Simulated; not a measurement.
# Cl12Ti4, PBE: a self-consistent calculation at fixed positions

Program: an electronic-structure code (development build), plane waves with its own PAW datasets. The cell is strained, with displaced atoms. It was generated, and needn't be a real material.

## Input

Lengths are in Å, energies in eV and positions fractional. Keys for the starting density, mixing and convergence are left out.

```yaml
crystal:
  lattice:
    - [6.023947, 0.041831, 0.073454]
    - [2.975516, -5.083941, 0.132865]
    - [-0.084992, 0.213405, -11.960805]
  atoms:
    - { symbol: Cl, position: [0.215765, 0.290871, 0.64193] }
    - { symbol: Cl, position: [0.453931, 0.325312, 0.886963] }
    - { symbol: Cl, position: [0.838775, 0.668816, 0.354659] }
    - { symbol: Cl, position: [0.501104, 0.671278, 0.115346] }
    - { symbol: Cl, position: [0.230212, 0.97583, 0.867625] }
    - { symbol: Cl, position: [0.808596, 0.987144, 0.657344] }
    - { symbol: Cl, position: [0.830668, 0.974476, 0.132588] }
    - { symbol: Cl, position: [0.11546, 0.034379, 0.357287] }
    - { symbol: Cl, position: [0.448621, 0.688085, 0.631636] }
    - { symbol: Cl, position: [0.864861, 0.669157, 0.855087] }
    - { symbol: Cl, position: [0.508253, 0.317937, 0.362821] }
    - { symbol: Cl, position: [0.183237, 0.284975, 0.127873] }
    - { symbol: Ti, position: [0.488063, 0.041748, 0.747207] }
    - { symbol: Ti, position: [0.491552, 0.969398, 0.24624] }
    - { symbol: Ti, position: [0.148969, 0.650158, 0.753848] }
    - { symbol: Ti, position: [0.824673, 0.340247, 0.253793] }
kpoints:
  mp_grid: { grid: [4, 4, 2], shift: [0.0, 0.0, 0.0] }
magnetization:
  spin_polarized: false
scf:
  occupations: { method: fermi_dirac }
  lower_state_search: "off"
hamiltonian:
  pseudopotentials: { kind: paw }
  xc: pbe
basis:
  ecutwfc: 420
```

## Result

- Free energy: -22975.1778 eV per cell, -1435.9486 eV per atom (its zero depends on the PAW datasets)
- Energy extrapolated to zero smearing: -22974.9483 eV per cell
- Valence electrons: 132
- k-points at the start of the run: 20
- Spin: not polarised

Electrons near each atom are the smooth valence density's integral over a sphere (radii in Å: Cl 1.28, Ti 1.40). The spheres may overlap, only waves up to 11 Å⁻¹ are summed, and the values aren't ionic charges.

| Atom | Electrons |
|---|---|
| Cl 1 | 6.48 |
| Cl 2 | 6.29 |
| Cl 3 | 6.31 |
| Cl 4 | 6.25 |
| Cl 5 | 6.28 |
| Cl 6 | 6.41 |
| Cl 7 | 6.22 |
| Cl 8 | 6.32 |
| Cl 9 | 6.25 |
| Cl 10 | 6.37 |
| Cl 11 | 6.26 |
| Cl 12 | 6.25 |
| Ti 13 | 11.78 |
| Ti 14 | 11.02 |
| Ti 15 | 11.35 |
| Ti 16 | 11.09 |

Long-wave Fourier components of the smooth valence density, as its integral over the cell times exp(-iG·r), in electrons:

| h k l | d, Å | Re | Im |
|---|---|---|---|
| 0 0 1 | 11.953 | 2.94 | 0.47 |
| 0 0 2 | 5.976 | -49.7 | 0.12 |
| 1 0 0 | 5.220 | -11.4 | -4.28 |
| 1 1 0 | 5.154 | -14.9 | 2.92 |
| 0 1 0 | 5.102 | 12.2 | -1.07 |
| 1 1 -1 | 4.795 | 20.6 | 4.06 |
| 1 0 1 | 4.787 | 19.1 | -3.25 |
| 1 0 -1 | 4.781 | -21.2 | -0.66 |
| 0 1 -1 | 4.756 | 13.5 | 1.53 |
| 1 1 1 | 4.673 | -24.8 | -4.14 |
| 0 1 1 | 4.631 | -13.0 | 1.18 |
| 0 0 3 | 3.984 | 4.30 | -1.85 |
| 1 1 -2 | 3.973 | 13.4 | -2.01 |
| 0 1 -2 | 3.953 | -10.8 | 3.34 |

This state isn't known to be the ground state.
